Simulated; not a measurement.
# Ni5Eu, r2SCAN: a self-consistent calculation at fixed positions

Program: an electronic-structure code (development build), plane waves with its own PAW datasets. The cell is strained, with displaced atoms. It was generated, and needn't be a real material.

## Input

Lengths are in Å, energies in eV and positions fractional. Keys for the starting density, mixing and convergence are left out.

```yaml
crystal:
  lattice:
    - [2.549228, 4.315448, 0.050932]
    - [-2.437611, 4.251005, -0.034311]
    - [0.068612, 0.007724, 3.90274]
  atoms:
    - { symbol: Ni, position: [0.463791, 0.502799, 0.493259] }
    - { symbol: Ni, position: [0.509777, 0.016969, 0.506992] }
    - { symbol: Ni, position: [0.982668, 0.527637, 0.467909] }
    - { symbol: Eu, position: [0.981736, 0.977821, 0.044168] }
    - { symbol: Ni, position: [0.335387, 0.321415, 0.964162] }
    - { symbol: Ni, position: [0.672914, 0.706559, 0.970318] }
kpoints:
  mp_grid: { grid: [4, 4, 5], shift: [0.0, 0.5, 0.0] }
magnetization:
  spin_polarized: false
scf:
  occupations: { method: fermi_dirac }
  lower_state_search: standard
hamiltonian:
  pseudopotentials: { kind: paw }
  xc: r2scan
basis:
  ecutwfc: 500
```

## Result

- Free energy: -37999.7104 eV per cell, -6333.2851 eV per atom (its zero depends on the PAW datasets)
- Energy extrapolated to zero smearing: -37999.5772 eV per cell
- Valence electrons: 107
- k-points at the start of the run: 40
- Spin: not polarised

Electrons near each atom are the smooth valence density's integral over a sphere (radii in Å: Ni 1.38, Eu 1.40). The spheres may overlap, only waves up to 11 Å⁻¹ are summed, and the values aren't ionic charges.

| Atom | Electrons |
|---|---|
| Ni 1 | 17.85 |
| Ni 2 | 18.09 |
| Ni 3 | 17.92 |
| Eu 4 | 14.82 |
| Ni 5 | 18.04 |
| Ni 6 | 17.94 |

Long-wave Fourier components of the smooth valence density, as its integral over the cell times exp(-iG·r), in electrons:

| h k l | d, Å | Re | Im |
|---|---|---|---|
| 1 0 0 | 4.356 | -18.2 | 0.98 |
| 1 1 0 | 4.282 | -23.6 | 12.3 |
| 0 1 0 | 4.260 | -14.1 | 4.02 |
| 0 0 1 | 3.901 | -4.12 | -0.05 |
| 1 0 1 | 2.953 | 10.4 | -5.77 |
| 0 1 -1 | 2.918 | 11.5 | 1.78 |
| 1 1 1 | 2.888 | 5.04 | -6.18 |
| 1 1 -1 | 2.879 | 4.93 | 2.56 |
| 1 0 -1 | 2.861 | 8.49 | 10.1 |
| 0 1 1 | 2.838 | 13.6 | 0.39 |
| 2 1 0 | 2.505 | 19.8 | -9.15 |
| 1 -1 0 | 2.492 | 19.9 | 0.28 |
| 1 2 0 | 2.450 | 17.7 | -3.59 |
| 2 0 0 | 2.178 | 26.8 | 8.09 |

This state isn't known to be the ground state.
